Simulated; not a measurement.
# Rb3F6Tl, r2SCAN: a self-consistent calculation at fixed positions

Program: an electronic-structure code (development build), plane waves with its own PAW datasets. The cell is strained, with displaced atoms. It was generated, and needn't be a real material.

## Input

Lengths are in Å, energies in eV and positions fractional. Keys for the starting density, mixing and convergence are left out.

```yaml
crystal:
  lattice:
    - [0.054129, 7.024037, 0.01252]
    - [6.228637, 0.054129, 0.115198]
    - [3.058204, 3.530042, -4.533385]
  atoms:
    - { symbol: Rb, position: [0.496103, 0.501877, 0.00921] }
    - { symbol: F, position: [0.211693, 0.218146, 0.576618] }
    - { symbol: F, position: [0.790096, 0.789774, 0.418593] }
    - { symbol: Rb, position: [0.752433, 0.256127, 0.498876] }
    - { symbol: Rb, position: [0.252198, 0.752538, 0.503802] }
    - { symbol: F, position: [0.001438, 0.290208, 0.003268] }
    - { symbol: F, position: [0.297117, 0.004219, 0.992523] }
    - { symbol: F, position: [0.003611, 0.711822, 0.994983] }
    - { symbol: F, position: [0.708476, 0.000244, 0.002559] }
    - { symbol: Tl, position: [0.996535, 0.994223, 0.998411] }
kpoints:
  mp_grid: { grid: [3, 4, 4], shift: [0.5, 0.0, 0.0] }
magnetization:
  spin_polarized: false
scf:
  occupations: { method: fermi_dirac, width: 0.0744 }
  lower_state_search: "off"
hamiltonian:
  pseudopotentials: { kind: paw }
  xc: r2scan
basis:
  ecutwfc: 500
```

## Result

- Free energy: -26154.9920 eV per cell, -2615.4992 eV per atom (its zero depends on the PAW datasets)
- Energy extrapolated to zero smearing: -26154.9920 eV per cell
- Valence electrons: 82
- k-points at the start of the run: 26
- Spin: not polarised

Electrons near each atom are the smooth valence density's integral over a sphere (radii in Å: Rb 1.40, F 0.96, Tl 1.40). The spheres may overlap, only waves up to 11 Å⁻¹ are summed, and the values aren't ionic charges.

| Atom | Electrons |
|---|---|
| Rb 1 | 7.46 |
| F 2 | 6.81 |
| F 3 | 6.81 |
| Rb 4 | 7.49 |
| Rb 5 | 7.49 |
| F 6 | 6.85 |
| F 7 | 6.76 |
| F 8 | 6.92 |
| F 9 | 6.79 |
| Tl 10 | 12.78 |

Long-wave Fourier components of the smooth valence density, as its integral over the cell times exp(-iG·r), in electrons:

| h k l | d, Å | Re | Im |
|---|---|---|---|
| 1 0 0 | 5.589 | 16.4 | -0.13 |
| 1 0 1 | 5.571 | 17.1 | 0.42 |
| 0 1 0 | 5.244 | 16.4 | 0.18 |
| 0 1 1 | 5.069 | 16.7 | 0.87 |
| 1 1 1 | 4.697 | 9.43 | 0.87 |
| 1 -1 0 | 4.621 | 9.47 | 0.23 |
| 0 0 1 | 4.595 | 17.8 | -0.05 |
| 2 0 1 | 3.512 | 36.6 | -0.06 |
| 1 1 0 | 3.334 | 5.11 | 0.56 |
| 1 -1 1 | 3.300 | 5.79 | -0.47 |
| 1 1 2 | 3.237 | 5.05 | -0.40 |
| 1 -1 -1 | 3.219 | 4.35 | 0.51 |
| 0 2 1 | 3.112 | 33.3 | -0.77 |
| 2 1 1 | 2.939 | -7.24 | 1.06 |

This state isn't known to be the ground state.
